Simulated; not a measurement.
# Cs2Lu2Sb2, r2SCANh: a self-consistent calculation at fixed positions

Program: an electronic-structure code (development build), plane waves with its own PAW datasets. The cell is a known structure type with other elements put in, at an estimated volume. It was generated, and needn't be a real material.

## Input

Lengths are in Å, energies in eV and positions fractional. Keys for the starting density, mixing and convergence are left out.

```yaml
crystal:
  lattice:
    - [5.231457, 0.0, 0.0]
    - [-2.615728, 4.530575, 0.0]
    - [0.0, 0.0, 8.486949]
  atoms:
    - { symbol: Cs, position: [0.3333, 0.6667, 0.0] }
    - { symbol: Cs, position: [0.6666, 0.3333, 0.5] }
    - { symbol: Lu, position: [0.0, 0.0, 0.159] }
    - { symbol: Lu, position: [0.0, 0.0, 0.659] }
    - { symbol: Sb, position: [0.3333, 0.6667, 0.391] }
    - { symbol: Sb, position: [0.6666, 0.3333, 0.891] }
kpoints:
  mp_grid: { grid: [3, 3, 1], shift: [0, 0, 0] }
magnetization:
  spin_polarized: false
scf:
  occupations: { method: fermi_dirac }
hamiltonian:
  pseudopotentials: { kind: paw }
  xc: r2scanh
basis:
  ecutwfc: 500
```

## Result

The hybrid ran on the mesh above. Its free energy and density were then corrected to a 4×4×2 mesh, by adding the change that an r2SCAN run showed between the two meshes.

- Free energy: -53850.8430 eV per cell, -8975.1405 eV per atom (its zero depends on the PAW datasets)
- Valence electrons: 98
- k-points at the start of the run: 4
- Spin: not polarised

Electrons near each atom are the smooth valence density's integral over a sphere (radii in Å: Cs 1.40, Lu 1.40, Sb 1.40). The spheres may overlap, only waves up to 11 Å⁻¹ are summed, and the values aren't ionic charges.

| Atom | Electrons |
|---|---|
| Cs 1 | 6.84 |
| Cs 2 | 6.84 |
| Lu 3 | 22.61 |
| Lu 4 | 22.61 |
| Sb 5 | 13.16 |
| Sb 6 | 13.16 |

Long-wave Fourier components of the smooth valence density, as its integral over the cell times exp(-iG·r), in electrons:

| h k l | d, Å | Re | Im |
|---|---|---|---|
| 0 1 0 | 4.531 | 24.0 | 0.00 |
| 1 0 0 | 4.531 | 24.0 | -0.01 |
| 1 -1 0 | 4.531 | 24.0 | -0.01 |
| 0 0 2 | 4.244 | -2.10 | -14.1 |
| 0 1 1 | 3.997 | 12.0 | -6.65 |
| 0 1 -1 | 3.997 | -12.0 | -6.65 |
| 1 0 1 | 3.997 | -12.0 | 6.64 |
| 1 0 -1 | 3.997 | 12.0 | 6.65 |
| 1 -1 1 | 3.997 | 12.0 | -6.64 |
| 1 -1 -1 | 3.997 | -12.0 | -6.65 |
| 0 1 2 | 3.097 | -19.3 | -40.4 |
| 0 1 -2 | 3.097 | -19.3 | 40.4 |
| 1 0 2 | 3.097 | -19.3 | -40.4 |
| 1 0 -2 | 3.097 | -19.3 | 40.4 |

This state isn't known to be the ground state.
